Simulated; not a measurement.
# ScTiO2, a composed functional: a self-consistent calculation at fixed positions

Program: an electronic-structure code (development build), plane waves with its own PAW datasets. The cell is a known structure type with other elements put in, at an estimated volume. It was generated, and needn't be a real material.

## Input

Lengths are in Å, energies in eV and positions fractional. Keys for the starting density, mixing and convergence are left out.

```yaml
crystal:
  lattice:
    - [1.440754, 2.495458, 0.0]
    - [-1.440754, 2.495458, 0.0]
    - [0.0, -1.663639, 5.318261]
  atoms:
    - { symbol: Sc, position: [0.0, 0.0, 0.0] }
    - { symbol: Ti, position: [0.5, 0.5, 0.5] }
    - { symbol: O, position: [0.228, 0.228, 0.684] }
    - { symbol: O, position: [0.772, 0.772, 0.316] }
kpoints:
  mp_grid: { grid: [7, 7, 4], shift: [0.5, 0.5, 0.0] }
magnetization:
  spin_polarized: false
scf:
  occupations: { method: methfessel_paxton, width: 0.0143 }
  lower_state_search: "off"
hamiltonian:
  pseudopotentials: { kind: paw }
  xc: { exchange: rpbe, correlation: lyp }
basis:
  ecutwfc: 420
```

## Result

- Free energy: -5788.8092 eV per cell, -1447.2023 eV per atom (its zero depends on the PAW datasets)
- Energy extrapolated to zero smearing: -5788.8092 eV per cell
- Valence electrons: 35
- k-points at the start of the run: 60
- Spin: not polarised

Electrons near each atom are the smooth valence density's integral over a sphere (radii in Å: Sc 1.40, Ti 1.40, O 0.95). The spheres may overlap, only waves up to 11 Å⁻¹ are summed, and the values aren't ionic charges.

| Atom | Electrons |
|---|---|
| Sc 1 | 10.01 |
| Ti 2 | 12.69 |
| O 3 | 5.92 |
| O 4 | 5.92 |

Long-wave Fourier components of the smooth valence density, as its integral over the cell times exp(-iG·r), in electrons:

| h k l | d, Å | Re | Im |
|---|---|---|---|
| 0 0 1 | 5.318 | -5.35 | 0.00 |
| 0 0 2 | 2.659 | 6.99 | 0.00 |
| 1 0 0 | 2.466 | 0.13 | 0.00 |
| 1 1 -1 | 2.466 | 0.13 | 0.00 |
| 0 1 0 | 2.466 | 0.13 | 0.00 |
| 1 0 -1 | 2.382 | 3.88 | 0.00 |
| 1 1 0 | 2.382 | 3.88 | 0.00 |
| 0 1 -1 | 2.382 | 3.88 | 0.00 |
| 1 0 1 | 2.115 | 15.3 | 0.00 |
| 1 1 -2 | 2.115 | 15.3 | 0.00 |
| 0 1 1 | 2.115 | 15.3 | 0.00 |
| 1 0 -2 | 1.966 | 3.15 | 0.00 |
| 0 1 -2 | 1.966 | 3.15 | 0.00 |
| 1 1 1 | 1.966 | 3.15 | 0.00 |

This state isn't known to be the ground state.
